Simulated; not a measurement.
# Ho2Ga6, PBE +U: a self-consistent calculation at fixed positions

Program: an electronic-structure code (development build), plane waves with its own PAW datasets. The cell matches entry 1523404 of the Crystallography Open Database, at 1.045 times its volume per atom.

## Input

Lengths are in Å, energies in eV and positions fractional. Keys for the starting density, mixing and convergence are left out.

```yaml
crystal:
  lattice:
    - [4.29713945, 4.29713945, 0.0]
    - [4.29713945, -4.29713945, 0.0]
    - [0.0, 0.0, 4.29713945]
  atoms:
    - { symbol: Ho, position: [0.0, 0.0, 0.0], spin: 4.0 }
    - { symbol: Ho, position: [0.5, 0.5, 0.0], spin: -4.0 }
    - { symbol: Ga, position: [0.25, 0.75, 0.5] }
    - { symbol: Ga, position: [0.75, 0.25, 0.5] }
    - { symbol: Ga, position: [0.25, 0.25, 0.5] }
    - { symbol: Ga, position: [0.75, 0.75, 0.5] }
    - { symbol: Ga, position: [0.0, 0.5, 0.0] }
    - { symbol: Ga, position: [0.5, 0.0, 0.0] }
kpoints:
  mp_grid: { grid: [3, 3, 4], shift: [0.0, 0.0, 0.0] }
magnetization:
  spin_polarized: true
scf:
  occupations: { method: fermi_dirac }
hamiltonian:
  pseudopotentials: { kind: paw }
  xc: pbe
  hubbard:
    projectors: all-electron-ortho-atomic
    sites: [{ species: Ho, l: f, u: 6.37, j: 0.48 }]
basis:
  ecutwfc: 420
```

## Result

- Free energy: -45340.8447 eV per cell, -5667.6056 eV per atom (its zero depends on the PAW datasets)
- Energy extrapolated to zero smearing: -45340.7696 eV per cell
- Valence electrons: 120
- k-points at the start of the run: 19 (the crystal's symmetry wasn't imposed)
- Spin: collinear
- Total spin moment of the cell: about 0.0 μB

Electrons near each atom are the smooth valence density's integral over a sphere (radii in Å: Ho 1.40, Ga 1.40). The spheres may overlap, only waves up to 11 Å⁻¹ are summed, and the values aren't ionic charges. The spin moments are the program's own, from other spheres that don't overlap.

| Atom | Electrons | Spin moment, μB |
|---|---|---|
| Ho 1 | 18.89 | 4.07 |
| Ho 2 | 18.89 | -4.07 |
| Ga 3 | 11.97 | 0.00 |
| Ga 4 | 11.97 | 0.00 |
| Ga 5 | 11.97 | 0.00 |
| Ga 6 | 11.97 | 0.00 |
| Ga 7 | 11.98 | 0.00 |
| Ga 8 | 11.98 | 0.00 |

Long-wave Fourier components of the smooth valence density, as its integral over the cell times exp(-iG·r), in electrons:

| h k l | d, Å | Re | Im |
|---|---|---|---|
| 0 0 1 | 4.297 | 11.5 | 0.00 |
| 1 1 0 | 4.297 | 11.5 | 0.00 |
| 1 -1 0 | 4.297 | 11.5 | 0.00 |
| 0 2 0 | 3.038 | 8.61 | 0.00 |
| 1 1 1 | 3.038 | 8.60 | 0.00 |
| 1 1 -1 | 3.038 | 8.60 | 0.00 |
| 1 -1 1 | 3.038 | 8.60 | 0.00 |
| 1 -1 -1 | 3.038 | 8.60 | 0.00 |
| 2 0 0 | 3.038 | 8.61 | 0.00 |
| 0 2 1 | 2.481 | 71.4 | 0.00 |
| 0 2 -1 | 2.481 | 71.4 | 0.00 |
| 2 0 1 | 2.481 | 71.4 | 0.00 |
| 2 0 -1 | 2.481 | 71.4 | 0.00 |
| 0 0 2 | 2.149 | 63.7 | 0.00 |

This state isn't known to be the ground state. An open f shell has many self-consistent states, and a run often ends in a higher one.
